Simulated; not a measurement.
# Pb4F8, a composed functional: a self-consistent calculation at fixed positions

Program: an electronic-structure code (development build), plane waves with its own PAW datasets. The cell matches entry 9009197 of the Crystallography Open Database, at 1.008 times its volume per atom.

## Input

Lengths are in Å, energies in eV and positions fractional. Keys for the starting density, mixing and convergence are left out.

```yaml
crystal:
  lattice:
    - [7.65650266, 0.0, 0.0]
    - [0.0, 6.44436563, 0.0]
    - [0.0, 0.0, 3.90156013]
  atoms:
    - { symbol: Pb, position: [0.103, 0.244, 0.25] }
    - { symbol: Pb, position: [0.897, 0.756, 0.75] }
    - { symbol: Pb, position: [0.603, 0.256, 0.75] }
    - { symbol: Pb, position: [0.397, 0.744, 0.25] }
    - { symbol: F, position: [0.085, 0.858, 0.25] }
    - { symbol: F, position: [0.915, 0.142, 0.75] }
    - { symbol: F, position: [0.585, 0.642, 0.75] }
    - { symbol: F, position: [0.415, 0.358, 0.25] }
    - { symbol: F, position: [0.814, 0.449, 0.25] }
    - { symbol: F, position: [0.186, 0.551, 0.75] }
    - { symbol: F, position: [0.314, 0.051, 0.75] }
    - { symbol: F, position: [0.686, 0.949, 0.25] }
kpoints:
  mp_grid: { grid: [3, 3, 5], shift: [0.0, 0.0, 0.5] }
magnetization:
  spin_polarized: false
scf:
  occupations: { method: fermi_dirac }
  lower_state_search: "off"
hamiltonian:
  pseudopotentials: { kind: paw }
  xc: { exchange: pbe, correlation: lyp }
basis:
  ecutwfc: 420
```

## Result

- Free energy: -54045.7163 eV per cell, -4503.8097 eV per atom (its zero depends on the PAW datasets)
- Energy extrapolated to zero smearing: -54045.7163 eV per cell
- Valence electrons: 112
- k-points at the start of the run: 12
- Spin: not polarised

Electrons near each atom are the smooth valence density's integral over a sphere (radii in Å: Pb 1.40, F 0.96). The spheres may overlap, only waves up to 11 Å⁻¹ are summed, and the values aren't ionic charges.

| Atom | Electrons |
|---|---|
| Pb 1 | 11.73 |
| Pb 2 | 11.73 |
| Pb 3 | 11.73 |
| Pb 4 | 11.73 |
| F 5 | 6.69 |
| F 6 | 6.69 |
| F 7 | 6.69 |
| F 8 | 6.69 |
| F 9 | 6.65 |
| F 10 | 6.65 |
| F 11 | 6.65 |
| F 12 | 6.65 |

Long-wave Fourier components of the smooth valence density, as its integral over the cell times exp(-iG·r), in electrons:

| h k l | d, Å | Re | Im |
|---|---|---|---|
| 1 1 0 | 4.930 | 5.58 | 0.00 |
| 1 -1 0 | 4.930 | 5.58 | 0.00 |
| 2 0 0 | 3.828 | 4.60 | 0.00 |
| 1 0 1 | 3.476 | -10.6 | 0.00 |
| 1 0 -1 | 3.476 | 10.6 | 0.00 |
| 2 1 0 | 3.291 | -10.2 | 0.00 |
| 2 -1 0 | 3.291 | 10.2 | 0.00 |
| 0 2 0 | 3.222 | -18.2 | 0.00 |
| 1 1 1 | 3.059 | -12.1 | 0.00 |
| 1 1 -1 | 3.059 | 12.1 | 0.00 |
| 1 -1 1 | 3.059 | 12.1 | 0.00 |
| 1 -1 -1 | 3.059 | -12.1 | 0.00 |
| 1 2 0 | 2.970 | -2.45 | 0.00 |
| 1 -2 0 | 2.970 | 2.45 | 0.00 |

This state isn't known to be the ground state.
